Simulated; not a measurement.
# Hg2Hf2Cs2Se6, PBE: a self-consistent calculation at fixed positions

Program: an electronic-structure code (development build), plane waves with its own PAW datasets. The cell is a known structure type with other elements put in, then strained and with its atoms displaced. It was generated, and needn't be a real material.

## Input

Lengths are in Å, energies in eV and positions fractional. Keys for the starting density, mixing and convergence are left out.

```yaml
crystal:
  lattice:
    - [4.35981, 0.010292, -0.028261]
    - [2.161236, -7.814381, 0.056362]
    - [0.073241, 0.100711, -11.315456]
  atoms:
    - { symbol: Hg, position: [0.448662, 0.095856, 0.750638] }
    - { symbol: Hg, position: [0.549994, 0.912657, 0.236849] }
    - { symbol: Hf, position: [0.998938, 0.99179, 0.998763] }
    - { symbol: Hf, position: [0.006674, 0.005026, 0.49842] }
    - { symbol: Cs, position: [0.744626, 0.515081, 0.750797] }
    - { symbol: Cs, position: [0.243219, 0.491409, 0.256194] }
    - { symbol: Se, position: [0.376026, 0.257575, 0.948394] }
    - { symbol: Se, position: [0.595304, 0.757748, 0.440349] }
    - { symbol: Se, position: [0.591064, 0.735599, 0.053607] }
    - { symbol: Se, position: [0.398446, 0.259472, 0.55487] }
    - { symbol: Se, position: [0.048667, 0.865472, 0.743442] }
    - { symbol: Se, position: [0.944712, 0.127248, 0.251298] }
kpoints:
  mp_grid: { grid: [4, 3, 2], shift: [0.0, 0.5, 0.0] }
magnetization:
  spin_polarized: false
scf:
  occupations: { method: fermi_dirac }
  lower_state_search: "off"
hamiltonian:
  pseudopotentials: { kind: paw }
  xc: pbe
basis:
  ecutwfc: 420
```

## Result

- Free energy: -103233.6834 eV per cell, -8602.8069 eV per atom (its zero depends on the PAW datasets)
- Energy extrapolated to zero smearing: -103233.5652 eV per cell
- Valence electrons: 206
- k-points at the start of the run: 14
- Spin: not polarised

Electrons near each atom are the smooth valence density's integral over a sphere (radii in Å: Hg 1.40, Hf 1.40, Cs 1.40, Se 1.40). The spheres may overlap, only waves up to 11 Å⁻¹ are summed, and the values aren't ionic charges.

| Atom | Electrons |
|---|---|
| Hg 1 | 18.62 |
| Hg 2 | 18.67 |
| Hf 3 | 23.54 |
| Hf 4 | 23.55 |
| Cs 5 | 6.70 |
| Cs 6 | 6.70 |
| Se 7 | 14.96 |
| Se 8 | 14.98 |
| Se 9 | 15.02 |
| Se 10 | 14.97 |
| Se 11 | 14.96 |
| Se 12 | 14.99 |

Long-wave Fourier components of the smooth valence density, as its integral over the cell times exp(-iG·r), in electrons:

| h k l | d, Å | Re | Im |
|---|---|---|---|
| 0 0 1 | 11.313 | 0.93 | -0.61 |
| 0 1 0 | 7.819 | 82.5 | 0.39 |
| 0 1 -1 | 6.486 | -17.4 | 3.69 |
| 0 1 1 | 6.379 | 16.0 | 1.00 |
| 0 0 2 | 5.657 | 13.9 | -1.91 |
| 0 1 -2 | 4.622 | 5.38 | 1.01 |
| 0 1 2 | 4.545 | 7.67 | -1.22 |
| 1 0 0 | 4.204 | -4.94 | -2.85 |
| 1 1 0 | 4.194 | 3.55 | 0.00 |
| 1 0 1 | 3.963 | 17.4 | 0.95 |
| 1 1 1 | 3.943 | -26.1 | -0.89 |
| 1 1 -1 | 3.923 | 22.7 | 0.31 |
| 1 0 -1 | 3.919 | -19.6 | -0.64 |
| 0 2 0 | 3.909 | 8.63 | 1.36 |

This state isn't known to be the ground state.
